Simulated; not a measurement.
# FeAl, a composed functional: a self-consistent calculation at fixed positions

Program: an electronic-structure code (development build), plane waves with its own PAW datasets. The cell is a known structure type with other elements put in, at an estimated volume. It was generated, and needn't be a real material.

## Input

Lengths are in Å, energies in eV and positions fractional. Keys for the starting density, mixing and convergence are left out.

```yaml
crystal:
  lattice:
    - [0.0, 2.286199, 2.286199]
    - [2.286199, 0.0, 2.286199]
    - [2.286199, 2.286199, 0.0]
  atoms:
    - { symbol: Fe, position: [0.5, 0.5, 0.5], spin: 4.0 }
    - { symbol: Al, position: [0.0, 0.0, 0.0] }
kpoints:
  mp_grid: { grid: [7, 7, 7], shift: [0, 0, 0] }
magnetization:
  spin_polarized: true
scf:
  occupations: { method: fermi_dirac }
hamiltonian:
  pseudopotentials: { kind: paw }
  xc:
    exchange: pbe
    correlation: pbe
    exx: { coeff: 0.436, omega: 0.102 }
basis:
  ecutwfc: 420
```

## Result

- Free energy: -5014.9130 eV per cell, -2507.4565 eV per atom (its zero depends on the PAW datasets)
- Energy extrapolated to zero smearing: -5014.9099 eV per cell
- Valence electrons: 19
- k-points at the start of the run: 20
- Spin: collinear
- Total spin moment of the cell: about 3.0 μB

Electrons near each atom are the smooth valence density's integral over a sphere (radii in Å: Fe 1.40, Al 1.40). The spheres may overlap, only waves up to 11 Å⁻¹ are summed, and the values aren't ionic charges. The spin moments are the program's own, from other spheres that don't overlap.

| Atom | Electrons | Spin moment, μB |
|---|---|---|
| Fe 1 | 16.15 | 2.82 |
| Al 2 | 3.01 | 0.00 |

Long-wave Fourier components of the smooth valence density, as its integral over the cell times exp(-iG·r), in electrons:

| h k l | d, Å | Re | Im |
|---|---|---|---|
| 0 0 1 | 2.640 | -10.3 | 0.00 |
| 0 1 0 | 2.640 | -10.3 | 0.00 |
| 1 0 0 | 2.640 | -10.3 | 0.00 |
| 1 1 1 | 2.640 | -10.3 | 0.00 |
| 0 1 1 | 2.286 | 9.45 | 0.00 |
| 1 0 1 | 2.286 | 9.45 | 0.00 |
| 1 1 0 | 2.286 | 9.45 | 0.00 |
| 0 1 -1 | 1.617 | 6.47 | 0.00 |
| 1 0 -1 | 1.617 | 6.47 | 0.00 |
| 1 1 2 | 1.617 | 6.47 | 0.00 |
| 1 2 1 | 1.617 | 6.47 | 0.00 |
| 1 -1 0 | 1.617 | 6.47 | 0.00 |
| 2 1 1 | 1.617 | 6.47 | 0.00 |
| 0 1 2 | 1.379 | -5.37 | 0.00 |

This state isn't known to be the ground state.
